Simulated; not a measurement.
# O8Sc6Co2, r2SCAN: a self-consistent calculation at fixed positions

Program: an electronic-structure code (development build), plane waves with its own PAW datasets. The cell is a known structure type with other elements put in, at an estimated volume. It was generated, and needn't be a real material.

## Input

Lengths are in Å, energies in eV and positions fractional. Keys for the starting density, mixing and convergence are left out.

```yaml
crystal:
  lattice:
    - [5.598664, 0.0, 0.0]
    - [2.799332, -6.125788, 0.0]
    - [1.550717, 0.0, -5.379619]
  atoms:
    - { symbol: O, position: [0.2888, 0.2596, 0.9222] }
    - { symbol: O, position: [0.4516, 0.2596, 0.0778] }
    - { symbol: O, position: [0.7112, 0.7404, 0.0778] }
    - { symbol: O, position: [0.5484, 0.7404, 0.9222] }
    - { symbol: Sc, position: [0.3101, 0.3798, 0.5] }
    - { symbol: Sc, position: [0.6899, 0.6202, 0.5] }
    - { symbol: Sc, position: [0.7575, 0.0, 0.7575] }
    - { symbol: Sc, position: [0.2425, 0.0, 0.2425] }
    - { symbol: O, position: [0.0494, 0.742, 0.4205] }
    - { symbol: O, position: [0.2086, 0.742, 0.5795] }
    - { symbol: O, position: [0.9506, 0.258, 0.5795] }
    - { symbol: O, position: [0.7914, 0.258, 0.4205] }
    - { symbol: Co, position: [0.26674, 0.0, 0.73315] }
    - { symbol: Co, position: [0.73326, 0.0, 0.26685] }
    - { symbol: Sc, position: [0.18895, 0.6221, 0.0] }
    - { symbol: Sc, position: [0.81105, 0.3779, 0.0] }
kpoints:
  mp_grid: { grid: [4, 3, 4], shift: [0.0, 0.5, 0.0] }
magnetization:
  spin_polarized: false
scf:
  occupations: { method: fermi_dirac }
  lower_state_search: "off"
hamiltonian:
  pseudopotentials: { kind: paw }
  xc: r2scan
basis:
  ecutwfc: 500
```

## Result

- Free energy: -27647.7887 eV per cell, -1727.9868 eV per atom (its zero depends on the PAW datasets)
- Energy extrapolated to zero smearing: -27647.5921 eV per cell
- Valence electrons: 148
- k-points at the start of the run: 26
- Spin: not polarised

Electrons near each atom are the smooth valence density's integral over a sphere (radii in Å: O 0.95, Sc 1.40, Co 1.39). The spheres may overlap, only waves up to 11 Å⁻¹ are summed, and the values aren't ionic charges.

| Atom | Electrons |
|---|---|
| O 1 | 5.83 |
| O 2 | 5.83 |
| O 3 | 5.83 |
| O 4 | 5.83 |
| Sc 5 | 9.69 |
| Sc 6 | 9.69 |
| Sc 7 | 9.60 |
| Sc 8 | 9.60 |
| O 9 | 5.84 |
| O 10 | 5.84 |
| O 11 | 5.84 |
| O 12 | 5.84 |
| Co 13 | 16.78 |
| Co 14 | 16.78 |
| Sc 15 | 9.67 |
| Sc 16 | 9.67 |

Long-wave Fourier components of the smooth valence density, as its integral over the cell times exp(-iG·r), in electrons:

| h k l | d, Å | Re | Im |
|---|---|---|---|
| 0 1 0 | 6.126 | 20.7 | 0.00 |
| 0 0 1 | 5.380 | -2.33 | 0.00 |
| 1 0 0 | 4.926 | -2.14 | 0.00 |
| 1 1 0 | 4.926 | -2.14 | 0.00 |
| 1 0 1 | 4.202 | 10.4 | 0.00 |
| 1 1 1 | 4.202 | 10.4 | 0.00 |
| 0 1 1 | 4.042 | -2.37 | 0.00 |
| 0 1 -1 | 4.042 | -2.37 | 0.00 |
| 1 2 0 | 3.253 | -2.16 | 0.00 |
| 1 -1 0 | 3.253 | -2.16 | 0.00 |
| 1 0 -1 | 3.246 | -27.0 | 0.00 |
| 1 1 -1 | 3.246 | -27.0 | 0.00 |
| 0 2 0 | 3.063 | 4.93 | 0.00 |
| 1 2 1 | 3.016 | 4.05 | 0.00 |

This state isn't known to be the ground state.
